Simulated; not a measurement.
# SrGa4, PBEsol: a self-consistent calculation at fixed positions

Program: an electronic-structure code (development build), plane waves with its own PAW datasets. The cell is strained, with displaced atoms. It was generated, and needn't be a real material.

## Input

Lengths are in Å, energies in eV and positions fractional. Keys for the starting density, mixing and convergence are left out.

```yaml
crystal:
  lattice:
    - [-0.062209, 4.417818, -0.072355]
    - [4.560181, -0.062209, 0.039613]
    - [2.201031, 2.265396, -5.358746]
  atoms:
    - { symbol: Sr, position: [0.970145, 0.942051, 0.017398] }
    - { symbol: Ga, position: [0.343665, 0.374865, 0.251921] }
    - { symbol: Ga, position: [0.630313, 0.657457, 0.762762] }
    - { symbol: Ga, position: [0.752111, 0.260563, 0.476896] }
    - { symbol: Ga, position: [0.280011, 0.757017, 0.482698] }
kpoints:
  mp_grid: { grid: [5, 4, 4], shift: [0.5, 0.5, 0.0] }
magnetization:
  spin_polarized: false
scf:
  occupations: { method: gaussian, width: 0.0414 }
  lower_state_search: "off"
hamiltonian:
  pseudopotentials: { kind: paw }
  xc: pbesol
basis:
  ecutwfc: 420
```

## Result

- Free energy: -18466.8163 eV per cell, -3693.3633 eV per atom (its zero depends on the PAW datasets)
- Energy extrapolated to zero smearing: -18466.8158 eV per cell
- Valence electrons: 62
- k-points at the start of the run: 40
- Spin: not polarised

Electrons near each atom are the smooth valence density's integral over a sphere (radii in Å: Sr 1.40, Ga 1.40). The spheres may overlap, only waves up to 11 Å⁻¹ are summed, and the values aren't ionic charges.

| Atom | Electrons |
|---|---|
| Sr 1 | 8.07 |
| Ga 2 | 12.22 |
| Ga 3 | 12.07 |
| Ga 4 | 12.08 |
| Ga 5 | 12.07 |

Long-wave Fourier components of the smooth valence density, as its integral over the cell times exp(-iG·r), in electrons:

| h k l | d, Å | Re | Im |
|---|---|---|---|
| 0 0 1 | 5.340 | -14.4 | -3.72 |
| 0 1 0 | 4.218 | -7.62 | 3.70 |
| 0 1 1 | 4.167 | -10.7 | 4.08 |
| 1 0 1 | 4.127 | -8.50 | -0.06 |
| 1 0 0 | 4.034 | -8.73 | 0.29 |
| 1 -1 0 | 3.215 | 4.64 | 3.43 |
| 1 1 1 | 3.129 | 3.72 | 1.41 |
| 0 1 -1 | 2.829 | 17.6 | 1.10 |
| 1 0 2 | 2.816 | 12.1 | -0.56 |
| 1 -1 1 | 2.799 | 22.2 | 0.32 |
| 0 1 2 | 2.783 | 14.4 | -1.25 |
| 1 0 -1 | 2.728 | 18.0 | 2.58 |
| 1 1 2 | 2.713 | 25.6 | 2.40 |
| 1 -1 -1 | 2.712 | 21.2 | -3.11 |

This state isn't known to be the ground state.
